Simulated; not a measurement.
# Ca2Nb2N4C2S4, r2SCAN: a self-consistent calculation at fixed positions

Program: an electronic-structure code (development build), plane waves with its own PAW datasets. The cell is a stack of two films. It was generated, and needn't be a real material.

## Input

Lengths are in Å, energies in eV and positions fractional. Keys for the starting density, mixing and convergence are left out.

```yaml
crystal:
  lattice:
    - [3.857937, 0.008191, -0.082109]
    - [-0.017033, -8.101227, -0.129864]
    - [-0.188539, 0.143404, 8.899491]
  atoms:
    - { symbol: Ca, position: [0.423244, 0.321965, 0.308721] }
    - { symbol: Ca, position: [0.927782, 0.030207, 0.1061] }
    - { symbol: Nb, position: [0.369006, 0.734856, 0.311215] }
    - { symbol: Nb, position: [0.866274, 0.581477, 0.112979] }
    - { symbol: "N", position: [0.893435, 0.643731, 0.329529] }
    - { symbol: "N", position: [0.395904, 0.681561, 0.094837] }
    - { symbol: "N", position: [0.376998, 0.011, 0.312522] }
    - { symbol: "N", position: [0.846364, 0.31241, 0.097381] }
    - { symbol: C, position: [0.665128, 0.923041, 0.639119] }
    - { symbol: C, position: [0.267331, 0.443568, 0.878188] }
    - { symbol: S, position: [0.928108, 0.814632, 0.531029] }
    - { symbol: S, position: [0.948743, 0.317096, 0.47321] }
    - { symbol: S, position: [0.514391, 0.042675, 0.736384] }
    - { symbol: S, position: [0.421796, 0.56821, 0.789249] }
kpoints:
  mp_grid: { grid: [5, 3, 2], shift: [0.0, 0.5, 0.5] }
magnetization:
  spin_polarized: false
scf:
  occupations: { method: fermi_dirac }
  lower_state_search: "off"
hamiltonian:
  pseudopotentials: { kind: paw }
  xc: r2scan
basis:
  ecutwfc: 500
```

## Result

- Free energy: -18432.1340 eV per cell, -1316.5810 eV per atom (its zero depends on the PAW datasets)
- Energy extrapolated to zero smearing: -18432.0343 eV per cell
- Valence electrons: 98
- k-points at the start of the run: 15
- Spin: not polarised

Electrons near each atom are the smooth valence density's integral over a sphere (radii in Å: Ca 1.40, Nb 1.40, N 1.02, C 1.06, S 1.32). The spheres may overlap, only waves up to 11 Å⁻¹ are summed, and the values aren't ionic charges.

| Atom | Electrons |
|---|---|
| Ca 1 | 8.74 |
| Ca 2 | 8.43 |
| Nb 3 | 11.73 |
| Nb 4 | 11.67 |
| N 5 | 5.04 |
| N 6 | 5.00 |
| N 7 | 4.55 |
| N 8 | 4.61 |
| C 9 | 4.43 |
| C 10 | 3.96 |
| S 11 | 5.67 |
| S 12 | 5.29 |
| S 13 | 6.00 |
| S 14 | 5.91 |

Long-wave Fourier components of the smooth valence density, as its integral over the cell times exp(-iG·r), in electrons:

| h k l | d, Å | Re | Im |
|---|---|---|---|
| 0 0 1 | 8.890 | 2.36 | -30.8 |
| 0 1 0 | 8.098 | -8.49 | 11.6 |
| 0 1 -1 | 6.085 | -13.7 | -8.13 |
| 0 1 1 | 5.893 | -2.88 | 5.37 |
| 0 0 2 | 4.445 | -11.6 | -5.21 |
| 0 2 0 | 4.049 | -0.29 | -5.38 |
| 0 1 -2 | 3.951 | -3.43 | 2.43 |
| 1 0 0 | 3.855 | -2.20 | 1.48 |
| 0 1 2 | 3.845 | 1.51 | -9.78 |
| 0 2 -1 | 3.731 | 17.7 | -25.0 |
| 0 2 1 | 3.641 | 6.55 | 0.32 |
| 1 0 -1 | 3.593 | 6.64 | 7.59 |
| 1 -1 0 | 3.488 | -4.06 | 3.49 |
| 1 0 1 | 3.483 | 4.09 | 0.52 |

This state isn't known to be the ground state.
